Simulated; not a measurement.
# Al4Te4, PBE: a self-consistent calculation at fixed positions

Program: an electronic-structure code (development build), plane waves with its own PAW datasets. The cell is a known structure type with other elements put in, then strained and with its atoms displaced. It was generated, and needn't be a real material.

## Input

Lengths are in Å, energies in eV and positions fractional. Keys for the starting density, mixing and convergence are left out.

```yaml
crystal:
  lattice:
    - [6.373356, -0.023932, 0.000417]
    - [-0.022252, 6.026503, -0.019091]
    - [0.000247, -0.012149, 3.808004]
  atoms:
    - { symbol: Al, position: [0.185111, 0.992077, 0.247132] }
    - { symbol: Al, position: [0.816808, 0.007844, 0.775973] }
    - { symbol: Al, position: [0.687666, 0.478049, 0.747314] }
    - { symbol: Al, position: [0.293034, 0.512625, 0.24659] }
    - { symbol: Te, position: [0.558129, 0.246562, 0.23963] }
    - { symbol: Te, position: [0.402809, 0.760681, 0.73923] }
    - { symbol: Te, position: [0.071411, 0.273787, 0.788787] }
    - { symbol: Te, position: [0.930906, 0.725144, 0.242251] }
kpoints:
  mp_grid: { grid: [3, 3, 5], shift: [0.0, 0.5, 0.5] }
magnetization:
  spin_polarized: false
scf:
  occupations: { method: fermi_dirac }
  lower_state_search: "off"
hamiltonian:
  pseudopotentials: { kind: paw }
  xc: pbe
basis:
  ecutwfc: 420
```

## Result

- Free energy: -30063.9135 eV per cell, -3757.9892 eV per atom (its zero depends on the PAW datasets)
- Energy extrapolated to zero smearing: -30063.8569 eV per cell
- Valence electrons: 76
- k-points at the start of the run: 23
- Spin: not polarised

Electrons near each atom are the smooth valence density's integral over a sphere (radii in Å: Al 1.40, Te 1.40). The spheres may overlap, only waves up to 11 Å⁻¹ are summed, and the values aren't ionic charges.

| Atom | Electrons |
|---|---|
| Al 1 | 2.68 |
| Al 2 | 2.56 |
| Al 3 | 2.58 |
| Al 4 | 2.79 |
| Te 5 | 14.54 |
| Te 6 | 14.50 |
| Te 7 | 14.56 |
| Te 8 | 14.54 |

Long-wave Fourier components of the smooth valence density, as its integral over the cell times exp(-iG·r), in electrons:

| h k l | d, Å | Re | Im |
|---|---|---|---|
| 1 0 0 | 6.373 | 1.08 | -3.30 |
| 0 1 0 | 6.026 | -2.94 | -0.14 |
| 1 -1 0 | 4.395 | -3.65 | -1.84 |
| 1 1 0 | 4.363 | -0.77 | 1.20 |
| 0 0 1 | 3.808 | 3.44 | -0.34 |
| 1 0 1 | 3.269 | 17.8 | 0.60 |
| 1 0 -1 | 3.269 | -12.5 | -0.91 |
| 0 1 -1 | 3.228 | -0.10 | -3.81 |
| 0 1 1 | 3.210 | -0.59 | -2.67 |
| 2 0 0 | 3.187 | 21.4 | 2.39 |
| 0 2 0 | 3.013 | -34.7 | 0.81 |
| 1 -1 1 | 2.885 | -31.7 | -1.42 |
| 1 1 -1 | 2.875 | -32.7 | -2.07 |
| 1 -1 -1 | 2.871 | 33.5 | 2.85 |

This state isn't known to be the ground state.
